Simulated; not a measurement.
# Hg6Ca2, r2SCAN: a self-consistent calculation at fixed positions

Program: an electronic-structure code (development build), plane waves with its own PAW datasets. The cell is a known structure type with other elements put in, then strained and with its atoms displaced. It was generated, and needn't be a real material.

## Input

Lengths are in Å, energies in eV and positions fractional. Keys for the starting density, mixing and convergence are left out.

```yaml
crystal:
  lattice:
    - [3.733478, 5.816953, 0.033444]
    - [3.591791, -5.722162, -0.169115]
    - [0.091587, -0.091482, -4.889895]
  atoms:
    - { symbol: Hg, position: [0.766062, 0.143712, 0.683594] }
    - { symbol: Hg, position: [0.184839, 0.801372, 0.19676] }
    - { symbol: Hg, position: [0.29557, 0.071131, 0.751802] }
    - { symbol: Hg, position: [0.676517, 0.891008, 0.212322] }
    - { symbol: Hg, position: [0.142022, 0.314465, 0.278682] }
    - { symbol: Hg, position: [0.917622, 0.711862, 0.693233] }
    - { symbol: Ca, position: [0.380141, 0.624179, 0.736307] }
    - { symbol: Ca, position: [0.688877, 0.433265, 0.338236] }
kpoints:
  mp_grid: { grid: [3, 3, 4], shift: [0.5, 0.0, 0.0] }
magnetization:
  spin_polarized: false
scf:
  occupations: { method: fermi_dirac, width: 0.0186 }
  lower_state_search: "off"
hamiltonian:
  pseudopotentials: { kind: paw }
  xc: r2scan
basis:
  ecutwfc: 500
```

## Result

- Free energy: -86612.0203 eV per cell, -10826.5025 eV per atom (its zero depends on the PAW datasets)
- Energy extrapolated to zero smearing: -86612.0188 eV per cell
- Valence electrons: 140
- k-points at the start of the run: 19
- Spin: not polarised

Electrons near each atom are the smooth valence density's integral over a sphere (radii in Å: Hg 1.40, Ca 1.40). The spheres may overlap, only waves up to 11 Å⁻¹ are summed, and the values aren't ionic charges.

| Atom | Electrons |
|---|---|
| Hg 1 | 18.65 |
| Hg 2 | 18.68 |
| Hg 3 | 18.67 |
| Hg 4 | 18.63 |
| Hg 5 | 18.58 |
| Hg 6 | 18.72 |
| Ca 7 | 8.37 |
| Ca 8 | 8.52 |

Long-wave Fourier components of the smooth valence density, as its integral over the cell times exp(-iG·r), in electrons:

| h k l | d, Å | Re | Im |
|---|---|---|---|
| 1 0 0 | 6.254 | 13.3 | -2.73 |
| 0 1 0 | 6.107 | 21.5 | 9.80 |
| 1 -1 0 | 5.765 | -5.86 | -1.11 |
| 0 0 1 | 4.885 | -10.6 | 0.29 |
| 0 1 1 | 3.914 | 12.4 | 19.2 |
| 1 0 1 | 3.873 | -12.5 | -12.7 |
| 1 0 -1 | 3.827 | 3.09 | -9.10 |
| 1 -1 -1 | 3.797 | -24.9 | 4.15 |
| 0 1 -1 | 3.723 | 0.85 | 0.84 |
| 1 -1 1 | 3.661 | 22.4 | -1.30 |
| 1 1 0 | 3.660 | -9.19 | 6.08 |
| 2 -1 0 | 3.440 | -17.0 | -14.3 |
| 1 -2 0 | 3.367 | -27.3 | 3.68 |
| 2 0 0 | 3.127 | -40.2 | -9.91 |

This state isn't known to be the ground state.
